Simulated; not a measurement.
# Ge6ZrCo6, a composed functional: a self-consistent calculation at fixed positions

Program: an electronic-structure code (development build), plane waves with its own PAW datasets. The cell is strained, with displaced atoms. It was generated, and needn't be a real material.

## Input

Lengths are in Å, energies in eV and positions fractional. Keys for the starting density, mixing and convergence are left out.

```yaml
crystal:
  lattice:
    - [2.329579, 4.489758, -0.052531]
    - [-2.543058, 4.61301, -0.074936]
    - [0.034566, -0.113538, 7.693984]
  atoms:
    - { symbol: Ge, position: [0.352756, 0.335818, 0.011052] }
    - { symbol: Ge, position: [0.677805, 0.681633, 0.996634] }
    - { symbol: Ge, position: [0.984927, 0.017354, 0.34942] }
    - { symbol: Ge, position: [0.999911, 0.982152, 0.656993] }
    - { symbol: Zr, position: [0.011372, 0.005509, 0.984267] }
    - { symbol: Co, position: [0.498607, 0.460242, 0.262494] }
    - { symbol: Co, position: [0.481155, 0.016158, 0.254508] }
    - { symbol: Co, position: [0.974249, 0.489621, 0.239414] }
    - { symbol: Co, position: [0.023789, 0.494444, 0.747183] }
    - { symbol: Co, position: [0.529053, 0.015513, 0.758718] }
    - { symbol: Co, position: [0.465962, 0.511804, 0.766842] }
    - { symbol: Ge, position: [0.336802, 0.36392, 0.524437] }
    - { symbol: Ge, position: [0.610419, 0.716601, 0.488831] }
kpoints:
  mp_grid: { grid: [4, 4, 3], shift: [0.0, 0.5, 0.0] }
magnetization:
  spin_polarized: false
scf:
  occupations: { method: fermi_dirac, width: 0.0107 }
  lower_state_search: "off"
hamiltonian:
  pseudopotentials: { kind: paw }
  xc:
    exchange: { pbe: { weight: 1.0, kappa: 0.954, mu: 0.2234 } }
    correlation: { pbe: { weight: 1.0, beta: 0.0641 } }
basis:
  ecutwfc: 420
```

## Result

- Free energy: -60765.0005 eV per cell, -4674.2308 eV per atom (its zero depends on the PAW datasets)
- Energy extrapolated to zero smearing: -60764.9993 eV per cell
- Valence electrons: 198
- k-points at the start of the run: 24
- Spin: not polarised

Electrons near each atom are the smooth valence density's integral over a sphere (radii in Å: Ge 1.40, Zr 1.40, Co 1.39). The spheres may overlap, only waves up to 11 Å⁻¹ are summed, and the values aren't ionic charges.

| Atom | Electrons |
|---|---|
| Ge 1 | 13.58 |
| Ge 2 | 13.41 |
| Ge 3 | 13.19 |
| Ge 4 | 13.28 |
| Zr 5 | 10.12 |
| Co 6 | 17.17 |
| Co 7 | 17.20 |
| Co 8 | 17.14 |
| Co 9 | 17.25 |
| Co 10 | 17.20 |
| Co 11 | 17.25 |
| Ge 12 | 13.49 |
| Ge 13 | 13.23 |

Long-wave Fourier components of the smooth valence density, as its integral over the cell times exp(-iG·r), in electrons:

| h k l | d, Å | Re | Im |
|---|---|---|---|
| 0 0 1 | 7.691 | -2.47 | 1.77 |
| 1 1 0 | 4.546 | -18.2 | 10.9 |
| 0 1 0 | 4.381 | -18.4 | -4.06 |
| 1 0 0 | 4.208 | -24.3 | -2.90 |
| 1 1 -1 | 3.963 | 1.67 | -2.02 |
| 1 1 1 | 3.866 | -17.9 | 1.04 |
| 0 0 2 | 3.846 | -41.1 | 4.12 |
| 0 1 -1 | 3.842 | -0.54 | -1.80 |
| 0 1 1 | 3.773 | -12.1 | -1.89 |
| 1 0 -1 | 3.701 | -7.35 | 0.60 |
| 1 0 1 | 3.682 | 2.55 | 3.93 |
| 1 1 -2 | 2.978 | 1.85 | -12.7 |
| 0 1 -2 | 2.921 | 8.94 | 5.27 |
| 1 1 2 | 2.896 | 11.9 | 0.47 |

This state isn't known to be the ground state.
